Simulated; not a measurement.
# Tl2C6O2K6, PBE: a self-consistent calculation at fixed positions

Program: an electronic-structure code (development build), plane waves with its own PAW datasets. The cell is a known structure type with other elements put in, then strained and with its atoms displaced. It was generated, and needn't be a real material.

## Input

Lengths are in Å, energies in eV and positions fractional. Keys for the starting density, mixing and convergence are left out.

```yaml
crystal:
  lattice:
    - [6.937077, 0.014182, -0.004532]
    - [-2.427255, 7.170258, 0.005446]
    - [-1.77301, -1.247914, 7.434308]
  atoms:
    - { symbol: Tl, position: [0.03337, 0.630076, 0.701113] }
    - { symbol: Tl, position: [0.953421, 0.36197, 0.301613] }
    - { symbol: C, position: [0.302318, 0.679072, 0.95244] }
    - { symbol: C, position: [0.701846, 0.347769, 0.048917] }
    - { symbol: C, position: [0.201577, 0.670483, 0.458541] }
    - { symbol: C, position: [0.779613, 0.315801, 0.564185] }
    - { symbol: C, position: [0.838202, 0.818584, 0.714811] }
    - { symbol: C, position: [0.163163, 0.178711, 0.290626] }
    - { symbol: O, position: [0.246293, 0.134489, 0.680622] }
    - { symbol: O, position: [0.78047, 0.873796, 0.323007] }
    - { symbol: K, position: [0.524147, 0.983837, 0.76113] }
    - { symbol: K, position: [0.469528, 0.012275, 0.230585] }
    - { symbol: K, position: [0.941692, 0.768667, 0.089478] }
    - { symbol: K, position: [0.068298, 0.247283, 0.898875] }
    - { symbol: K, position: [0.465509, 0.464028, 0.713783] }
    - { symbol: K, position: [0.519352, 0.533141, 0.297601] }
kpoints:
  mp_grid: { grid: [3, 3, 3], shift: [0.0, 0.0, 0.5] }
magnetization:
  spin_polarized: false
scf:
  occupations: { method: fermi_dirac, width: 0.0538 }
  lower_state_search: "off"
hamiltonian:
  pseudopotentials: { kind: paw }
  xc: pbe
basis:
  ecutwfc: 420
```

## Result

- Free energy: -34721.7294 eV per cell, -2170.1081 eV per atom (its zero depends on the PAW datasets)
- Energy extrapolated to zero smearing: -34721.6219 eV per cell
- Valence electrons: 116
- k-points at the start of the run: 14
- Spin: not polarised

Electrons near each atom are the smooth valence density's integral over a sphere (radii in Å: Tl 1.40, C 1.06, O 0.95, K 1.40). The spheres may overlap, only waves up to 11 Å⁻¹ are summed, and the values aren't ionic charges.

| Atom | Electrons |
|---|---|
| Tl 1 | 11.45 |
| Tl 2 | 11.40 |
| C 3 | 3.22 |
| C 4 | 3.20 |
| C 5 | 3.17 |
| C 6 | 3.14 |
| C 7 | 3.13 |
| C 8 | 3.10 |
| O 9 | 5.35 |
| O 10 | 5.32 |
| K 11 | 7.88 |
| K 12 | 7.86 |
| K 13 | 7.88 |
| K 14 | 7.88 |
| K 15 | 7.90 |
| K 16 | 7.87 |

Long-wave Fourier components of the smooth valence density, as its integral over the cell times exp(-iG·r), in electrons:

| h k l | d, Å | Re | Im |
|---|---|---|---|
| 0 0 1 | 7.434 | -3.49 | 1.32 |
| 0 1 0 | 7.077 | -9.53 | -0.38 |
| 1 0 0 | 6.332 | 9.83 | -0.55 |
| 1 -1 0 | 5.830 | -6.06 | -0.79 |
| 1 0 -1 | 5.628 | -10.4 | -0.01 |
| 0 1 -1 | 5.607 | 8.83 | 1.82 |
| 1 -1 -1 | 4.862 | -4.58 | 0.02 |
| 0 1 1 | 4.750 | 2.37 | -0.20 |
| 1 -1 1 | 4.355 | 7.57 | -0.95 |
| 1 0 1 | 4.283 | 13.4 | -0.78 |
| 1 1 0 | 4.069 | -12.8 | 0.67 |
| 1 1 -1 | 4.056 | 10.7 | 1.65 |
| 0 0 2 | 3.717 | -33.5 | 0.34 |
| 1 -2 0 | 3.681 | -9.71 | -0.62 |

This state isn't known to be the ground state.
